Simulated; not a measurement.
# H4Ca8N4, r2SCAN: a self-consistent calculation at fixed positions

Program: an electronic-structure code (development build), plane waves with its own PAW datasets. The cell is strained, with displaced atoms. It was generated, and needn't be a real material.

## Input

Lengths are in Å, energies in eV and positions fractional. Keys for the starting density, mixing and convergence are left out.

```yaml
crystal:
  lattice:
    - [-0.074362, 5.063657, 5.100313]
    - [5.026488, -0.074748, 5.100699]
    - [5.040911, 5.078467, -0.089171]
  atoms:
    - { symbol: H, position: [0.020698, 0.009438, 0.998911] }
    - { symbol: H, position: [0.494718, 0.983261, 0.014148] }
    - { symbol: H, position: [0.992729, 0.020181, 0.513719] }
    - { symbol: H, position: [0.025207, 0.456474, 0.98176] }
    - { symbol: Ca, position: [0.247266, 0.22402, 0.25669] }
    - { symbol: Ca, position: [0.241894, 0.760963, 0.747158] }
    - { symbol: Ca, position: [0.228475, 0.238925, 0.798402] }
    - { symbol: Ca, position: [0.783584, 0.25331, 0.783327] }
    - { symbol: Ca, position: [0.782042, 0.222411, 0.256307] }
    - { symbol: Ca, position: [0.797488, 0.755652, 0.708262] }
    - { symbol: Ca, position: [0.251185, 0.795199, 0.225194] }
    - { symbol: Ca, position: [0.755979, 0.736091, 0.235985] }
    - { symbol: "N", position: [0.423856, 0.578582, 0.50956] }
    - { symbol: "N", position: [0.984453, 0.473836, 0.468517] }
    - { symbol: "N", position: [0.525122, 0.495558, 0.999853] }
    - { symbol: "N", position: [0.494265, 0.980764, 0.505506] }
kpoints:
  mp_grid: { grid: [3, 3, 3], shift: [0.5, 0.0, 0.0] }
magnetization:
  spin_polarized: false
scf:
  occupations: { method: fermi_dirac, width: 0.0122 }
  lower_state_search: "off"
hamiltonian:
  pseudopotentials: { kind: paw }
  xc: r2scan
basis:
  ecutwfc: 500
```

## Result

- Free energy: -16183.2933 eV per cell, -1011.4558 eV per atom (its zero depends on the PAW datasets)
- Energy extrapolated to zero smearing: -16183.2923 eV per cell
- Valence electrons: 104
- k-points at the start of the run: 14
- Spin: not polarised

Electrons near each atom are the smooth valence density's integral over a sphere (radii in Å: H 0.66, Ca 1.40, N 1.02). The spheres may overlap, only waves up to 11 Å⁻¹ are summed, and the values aren't ionic charges.

| Atom | Electrons |
|---|---|
| H 1 | 0.69 |
| H 2 | 0.66 |
| H 3 | 0.66 |
| H 4 | 0.67 |
| Ca 5 | 8.54 |
| Ca 6 | 8.70 |
| Ca 7 | 8.49 |
| Ca 8 | 8.63 |
| Ca 9 | 8.46 |
| Ca 10 | 8.44 |
| Ca 11 | 8.55 |
| Ca 12 | 8.51 |
| N 13 | 4.63 |
| N 14 | 4.66 |
| N 15 | 4.58 |
| N 16 | 4.60 |

Long-wave Fourier components of the smooth valence density, as its integral over the cell times exp(-iG·r), in electrons:

| h k l | d, Å | Re | Im |
|---|---|---|---|
| 0 0 1 | 5.943 | -4.70 | -1.08 |
| 1 0 0 | 5.921 | 0.21 | -2.17 |
| 0 1 0 | 5.921 | -1.81 | 1.47 |
| 1 1 1 | 5.806 | 5.65 | 1.45 |
| 1 1 0 | 5.144 | 0.40 | -8.44 |
| 1 0 1 | 5.108 | 0.22 | 1.52 |
| 0 1 1 | 5.070 | -1.20 | -8.11 |
| 0 1 -1 | 3.657 | 0.28 | -3.25 |
| 1 0 -1 | 3.643 | -0.94 | -2.35 |
| 1 -1 0 | 3.620 | -1.45 | 1.86 |
| 2 1 1 | 3.593 | -0.08 | 5.54 |
| 1 2 1 | 3.580 | -1.35 | -8.64 |
| 1 1 2 | 3.577 | 1.32 | 0.48 |
| 1 1 -1 | 3.123 | 9.23 | -2.46 |

This state isn't known to be the ground state.
